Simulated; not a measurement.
# In2Ge2O7, a composed functional: a self-consistent calculation at fixed positions

Program: an electronic-structure code (development build), plane waves with its own PAW datasets. The cell is a known structure type with other elements put in, at an estimated volume, with no exact symmetry. It was generated, and needn't be a real material.

## Input

Lengths are in Å, energies in eV and positions fractional. Keys for the starting density, mixing and convergence are left out.

```yaml
crystal:
  lattice:
    - [3.20857359, 4.18391706, 0.0528982]
    - [3.2275254, -4.19827599, -0.02180975]
    - [1.00821924, -0.04318652, -4.62798312]
  atoms:
    - { symbol: In, position: [0.304883, 0.690167, 0.002321] }
    - { symbol: In, position: [0.688908, 0.321342, 0.986198] }
    - { symbol: Ge, position: [0.23, 0.241126, 0.606323] }
    - { symbol: Ge, position: [0.766578, 0.756786, 0.407346] }
    - { symbol: O, position: [0.987722, 0.996381, 0.50296] }
    - { symbol: O, position: [0.400645, 0.406421, 0.272232] }
    - { symbol: O, position: [0.609826, 0.605825, 0.721383] }
    - { symbol: O, position: [0.400699, 0.071496, 0.789025] }
    - { symbol: O, position: [0.930718, 0.59203, 0.21093] }
    - { symbol: O, position: [0.590395, 0.918526, 0.219012] }
    - { symbol: O, position: [0.085474, 0.40666, 0.790682] }
kpoints:
  mp_grid: { grid: [4, 4, 4], shift: [0.5, 0.0, 0.0] }
magnetization:
  spin_polarized: false
scf:
  occupations: { method: fermi_dirac, width: 0.1237 }
  lower_state_search: "off"
hamiltonian:
  pseudopotentials: { kind: paw }
  xc:
    exchange: { pbe: { weight: 1.0, kappa: 1.157, mu: 0.2495 } }
    correlation: lda
basis:
  ecutwfc: 420
```

## Result

- Free energy: -24114.1182 eV per cell, -2192.1926 eV per atom (its zero depends on the PAW datasets)
- Energy extrapolated to zero smearing: -24114.1182 eV per cell
- Valence electrons: 96
- k-points at the start of the run: 32
- Spin: not polarised

Electrons near each atom are the smooth valence density's integral over a sphere (radii in Å: In 1.40, Ge 1.40, O 0.95). The spheres may overlap, only waves up to 11 Å⁻¹ are summed, and the values aren't ionic charges.

| Atom | Electrons |
|---|---|
| In 1 | 11.99 |
| In 2 | 11.88 |
| Ge 3 | 16.15 |
| Ge 4 | 16.56 |
| O 5 | 6.04 |
| O 6 | 5.96 |
| O 7 | 6.08 |
| O 8 | 5.97 |
| O 9 | 5.97 |
| O 10 | 5.94 |
| O 11 | 6.04 |

Long-wave Fourier components of the smooth valence density, as its integral over the cell times exp(-iG·r), in electrons:

| h k l | d, Å | Re | Im |
|---|---|---|---|
| 0 1 0 | 5.035 | -9.80 | 1.06 |
| 1 0 0 | 5.032 | -7.21 | -0.14 |
| 0 0 1 | 4.632 | -0.94 | 1.44 |
| 1 -1 0 | 4.191 | 14.4 | 0.02 |
| 0 1 1 | 3.757 | 5.36 | -0.32 |
| 1 0 1 | 3.708 | 3.76 | -1.33 |
| 1 0 -1 | 3.171 | -24.9 | -1.72 |
| 1 1 0 | 3.148 | -15.0 | -0.42 |
| 0 1 -1 | 3.143 | -26.6 | -0.87 |
| 1 -1 -1 | 3.135 | -35.3 | -1.81 |
| 1 -1 1 | 3.080 | -34.4 | -0.16 |
| 1 1 1 | 2.899 | 32.5 | -0.89 |
| 1 -2 0 | 2.554 | 8.34 | 0.96 |
| 2 -1 0 | 2.553 | 11.7 | 1.67 |

This state isn't known to be the ground state.
